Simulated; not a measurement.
# V2O8Cs4Na2, a composed functional: a self-consistent calculation at fixed positions

Program: an electronic-structure code (development build), plane waves with its own PAW datasets. The cell is a slab in vacuum. It was generated, and needn't be a real material.

## Input

Lengths are in Å, energies in eV and positions fractional. Keys for the starting density, mixing and convergence are left out.

```yaml
crystal:
  lattice:
    - [6.097098, 0.0, 0.0]
    - [-0.002205, -6.198199, 0.0]
    - [0.0, 0.0, 25.01514976]
  atoms:
    - { symbol: V, position: [0.235694, 0.230093, 0.49015817] }
    - { symbol: V, position: [0.628506, 0.756622, 0.66020591] }
    - { symbol: O, position: [0.28727, 0.260891, 0.5545042] }
    - { symbol: O, position: [0.645394, 0.729309, 0.58732711] }
    - { symbol: Cs, position: [0.74237, 0.248063, 0.57474107] }
    - { symbol: Cs, position: [0.178251, 0.76108, 0.57087782] }
    - { symbol: O, position: [0.515582, 0.237134, 0.46569316] }
    - { symbol: O, position: [0.462269, 0.746344, 0.34147391] }
    - { symbol: Na, position: [0.830862, 0.233861, 0.41475459] }
    - { symbol: Na, position: [0.138296, 0.749573, 0.39909561] }
    - { symbol: O, position: [0.863191, 0.544167, 0.34901628] }
    - { symbol: O, position: [0.123536, 0.012882, 0.45991973] }
    - { symbol: O, position: [0.141167, 0.474749, 0.46338951] }
    - { symbol: O, position: [0.850462, 0.989544, 0.34824111] }
    - { symbol: Cs, position: [0.365459, 0.2418, 0.33979409] }
    - { symbol: Cs, position: [0.609318, 0.748427, 0.46675924] }
kpoints:
  mp_grid: { grid: [3, 3, 1], shift: [0.0, 0.5, 0.0] }
magnetization:
  spin_polarized: false
scf:
  occupations: { method: gaussian, width: 0.0144 }
  lower_state_search: "off"
hamiltonian:
  pseudopotentials: { kind: paw }
  xc: { exchange: r2scan, correlation: pbesol }
efield:
  axis: 3
  dipole_correction: true
  amplitude: -0.156
basis:
  ecutwfc: 500
```

## Result

- Free energy: -36158.9353 eV per cell, -2259.9335 eV per atom (its zero depends on the PAW datasets)
- Energy extrapolated to zero smearing: -36158.9335 eV per cell
- Valence electrons: 128
- k-points at the start of the run: 5
- Spin: not polarised

Electrons near each atom are the smooth valence density's integral over a sphere (radii in Å: V 1.40, O 0.95, Cs 1.40, Na 1.40). The spheres may overlap, only waves up to 11 Å⁻¹ are summed, and the values aren't ionic charges.

| Atom | Electrons |
|---|---|
| V 1 | 14.75 |
| V 2 | 11.99 |
| O 3 | 5.78 |
| O 4 | 5.60 |
| Cs 5 | 6.70 |
| Cs 6 | 6.71 |
| O 7 | 5.67 |
| O 8 | 5.25 |
| Na 9 | 8.36 |
| Na 10 | 8.36 |
| O 11 | 5.24 |
| O 12 | 5.76 |
| O 13 | 5.69 |
| O 14 | 5.27 |
| Cs 15 | 6.68 |
| Cs 16 | 6.70 |

Long-wave Fourier components of the smooth valence density, as its integral over the cell times exp(-iG·r), in electrons:

| h k l | d, Å | Re | Im |
|---|---|---|---|
| 0 0 1 | 25.015 | -102 | -15.1 |
| 0 0 2 | 12.508 | 45.1 | 19.5 |
| 0 0 3 | 8.338 | 2.49 | -12.3 |
| 0 0 4 | 6.254 | -15.3 | 2.13 |
| 0 1 0 | 6.198 | 2.91 | 0.71 |
| 1 0 0 | 6.097 | -5.83 | -3.56 |
| 0 1 1 | 6.016 | -11.9 | 4.79 |
| 0 1 -1 | 6.016 | 7.14 | 6.78 |
| 1 0 1 | 5.924 | -5.47 | -1.55 |
| 1 0 -1 | 5.924 | 9.14 | 18.3 |
| 0 1 2 | 5.554 | 12.3 | -17.8 |
| 0 1 -2 | 5.554 | -9.68 | -21.2 |
| 1 0 2 | 5.481 | 13.7 | -4.09 |
| 1 0 -2 | 5.481 | -3.09 | -33.0 |

This state isn't known to be the ground state.
